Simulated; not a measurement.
# Ag3P8, PBE: a self-consistent calculation at fixed positions

Program: an electronic-structure code (development build), plane waves with its own PAW datasets. The cell is a crystal's, with a point defect. It was generated, and needn't be a real material.

## Input

Lengths are in Å, energies in eV and positions fractional. Keys for the starting density, mixing and convergence are left out.

```yaml
crystal:
  lattice:
    - [6.109132, -0.01094, 0.0176]
    - [-0.008902, 4.73973, -0.010256]
    - [3.073115, -0.019983, 7.367144]
  atoms:
    - { symbol: Ag, position: [0.728518, 0.45718, 0.425559] }
    - { symbol: Ag, position: [0.765388, 0.960819, 0.105407] }
    - { symbol: Ag, position: [0.223676, 0.535956, 0.60999] }
    - { symbol: P, position: [0.565713, 0.753191, 0.697246] }
    - { symbol: P, position: [0.932869, 0.27296, 0.813442] }
    - { symbol: P, position: [0.397356, 0.239329, 0.280953] }
    - { symbol: P, position: [0.05771, 0.766942, 0.192591] }
    - { symbol: P, position: [0.792846, 0.094781, 0.60014] }
    - { symbol: P, position: [0.659637, 0.580701, 0.921485] }
    - { symbol: P, position: [0.208585, 0.899075, 0.388933] }
    - { symbol: P, position: [0.339476, 0.358822, 0.056454] }
kpoints:
  mp_grid: { grid: [3, 4, 3], shift: [0.0, 0.5, 0.5] }
magnetization:
  spin_polarized: false
scf:
  occupations: { method: fermi_dirac }
  lower_state_search: "off"
hamiltonian:
  pseudopotentials: { kind: paw }
  xc: pbe
basis:
  ecutwfc: 420
```

## Result

- Free energy: -28815.0166 eV per cell, -2619.5470 eV per atom (its zero depends on the PAW datasets)
- Energy extrapolated to zero smearing: -28814.9676 eV per cell
- Valence electrons: 97
- k-points at the start of the run: 18
- Spin: not polarised

Electrons near each atom are the smooth valence density's integral over a sphere (radii in Å: Ag 1.40, P 1.39). The spheres may overlap, only waves up to 11 Å⁻¹ are summed, and the values aren't ionic charges.

| Atom | Electrons |
|---|---|
| Ag 1 | 18.20 |
| Ag 2 | 18.19 |
| Ag 3 | 18.23 |
| P 4 | 4.83 |
| P 5 | 4.84 |
| P 6 | 5.17 |
| P 7 | 4.62 |
| P 8 | 4.79 |
| P 9 | 5.03 |
| P 10 | 4.96 |
| P 11 | 4.86 |

Long-wave Fourier components of the smooth valence density, as its integral over the cell times exp(-iG·r), in electrons:

| h k l | d, Å | Re | Im |
|---|---|---|---|
| 0 0 1 | 7.358 | -13.4 | -7.44 |
| 1 0 1 | 5.653 | 15.3 | 11.8 |
| 1 0 0 | 5.631 | 0.64 | 16.1 |
| 0 1 0 | 4.740 | -14.8 | 2.39 |
| 0 1 -1 | 3.992 | 29.4 | 15.5 |
| 0 1 1 | 3.977 | 26.7 | -10.5 |
| 1 0 2 | 3.835 | -11.7 | 5.11 |
| 1 0 -1 | 3.815 | -14.9 | 8.32 |
| 0 0 2 | 3.679 | 11.2 | -16.3 |
| 1 -1 1 | 3.641 | -3.11 | 5.41 |
| 1 -1 0 | 3.630 | 0.69 | 11.4 |
| 1 1 1 | 3.623 | -7.63 | 11.6 |
| 1 1 0 | 3.623 | 6.48 | 14.5 |
| 2 0 1 | 3.054 | 15.3 | 14.4 |

This state isn't known to be the ground state.
